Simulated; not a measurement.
# Pr4Ge6Zn4Si, PBE: a self-consistent calculation at fixed positions

Program: an electronic-structure code (development build), plane waves with its own PAW datasets. The cell is a crystal's, with a point defect. It was generated, and needn't be a real material.

## Input

Lengths are in Å, energies in eV and positions fractional. Keys for the starting density, mixing and convergence are left out.

```yaml
crystal:
  lattice:
    - [4.418733, 0.075337, 0.050267]
    - [2.050637, -9.456851, 0.027264]
    - [-0.078189, 0.001573, -7.274902]
  atoms:
    - { symbol: Pr, position: [0.44478, 0.090676, 0.757343] }
    - { symbol: Pr, position: [0.573304, 0.881809, 0.239999] }
    - { symbol: Pr, position: [0.64892, 0.683987, 0.749001] }
    - { symbol: Pr, position: [0.332806, 0.314868, 0.26185] }
    - { symbol: Ge, position: [0.04183, 0.874299, 0.92482] }
    - { symbol: Ge, position: [0.942444, 0.130702, 0.432161] }
    - { symbol: Ge, position: [0.934282, 0.125542, 0.081276] }
    - { symbol: Ge, position: [0.093348, 0.88577, 0.571182] }
    - { symbol: Ge, position: [0.279348, 0.446125, 0.749536] }
    - { symbol: Ge, position: [0.735474, 0.55817, 0.249502] }
    - { symbol: Zn, position: [0.186013, 0.626068, 0.438892] }
    - { symbol: Zn, position: [0.805982, 0.388931, 0.940646] }
    - { symbol: Zn, position: [0.806556, 0.380797, 0.560098] }
    - { symbol: Zn, position: [0.185906, 0.618916, 0.060495] }
    - { symbol: Si, position: [0.105567, 0.774812, 0.282002] }
kpoints:
  mp_grid: { grid: [4, 2, 3], shift: [0.0, 0.5, 0.5] }
magnetization:
  spin_polarized: false
scf:
  occupations: { method: fermi_dirac }
  lower_state_search: "off"
hamiltonian:
  pseudopotentials: { kind: paw }
  xc: pbe
basis:
  ecutwfc: 420
```

## Result

- Free energy: -67419.1731 eV per cell, -4494.6115 eV per atom (its zero depends on the PAW datasets)
- Energy extrapolated to zero smearing: -67418.3406 eV per cell
- Valence electrons: 188
- k-points at the start of the run: 12
- Spin: not polarised

Electrons near each atom are the smooth valence density's integral over a sphere (radii in Å: Pr 1.40, Ge 1.40, Zn 1.40, Si 1.40). The spheres may overlap, only waves up to 11 Å⁻¹ are summed, and the values aren't ionic charges.

| Atom | Electrons |
|---|---|
| Pr 1 | 10.40 |
| Pr 2 | 10.76 |
| Pr 3 | 10.50 |
| Pr 4 | 10.49 |
| Ge 5 | 13.07 |
| Ge 6 | 13.06 |
| Ge 7 | 12.99 |
| Ge 8 | 13.20 |
| Ge 9 | 12.94 |
| Ge 10 | 12.97 |
| Zn 11 | 11.93 |
| Zn 12 | 11.25 |
| Zn 13 | 11.29 |
| Zn 14 | 11.56 |
| Si 15 | 4.85 |

Long-wave Fourier components of the smooth valence density, as its integral over the cell times exp(-iG·r), in electrons:

| h k l | d, Å | Re | Im |
|---|---|---|---|
| 0 1 0 | 9.490 | -11.0 | 5.25 |
| 0 0 1 | 7.274 | -0.94 | -3.57 |
| 0 1 -1 | 5.776 | -0.65 | 0.94 |
| 0 1 1 | 5.770 | 0.01 | 1.89 |
| 0 2 0 | 4.745 | 11.6 | 0.86 |
| 1 0 0 | 4.334 | 30.7 | -1.20 |
| 1 1 0 | 4.269 | 27.9 | -1.24 |
| 0 2 -1 | 3.976 | 23.6 | -6.79 |
| 0 2 1 | 3.972 | -19.7 | 6.52 |
| 1 0 -1 | 3.759 | -8.72 | 8.29 |
| 1 1 -1 | 3.717 | 2.66 | 3.13 |
| 1 0 1 | 3.688 | 8.54 | -0.13 |
| 1 -1 0 | 3.680 | -1.07 | -1.41 |
| 1 1 1 | 3.648 | -8.38 | 4.29 |

This state isn't known to be the ground state.
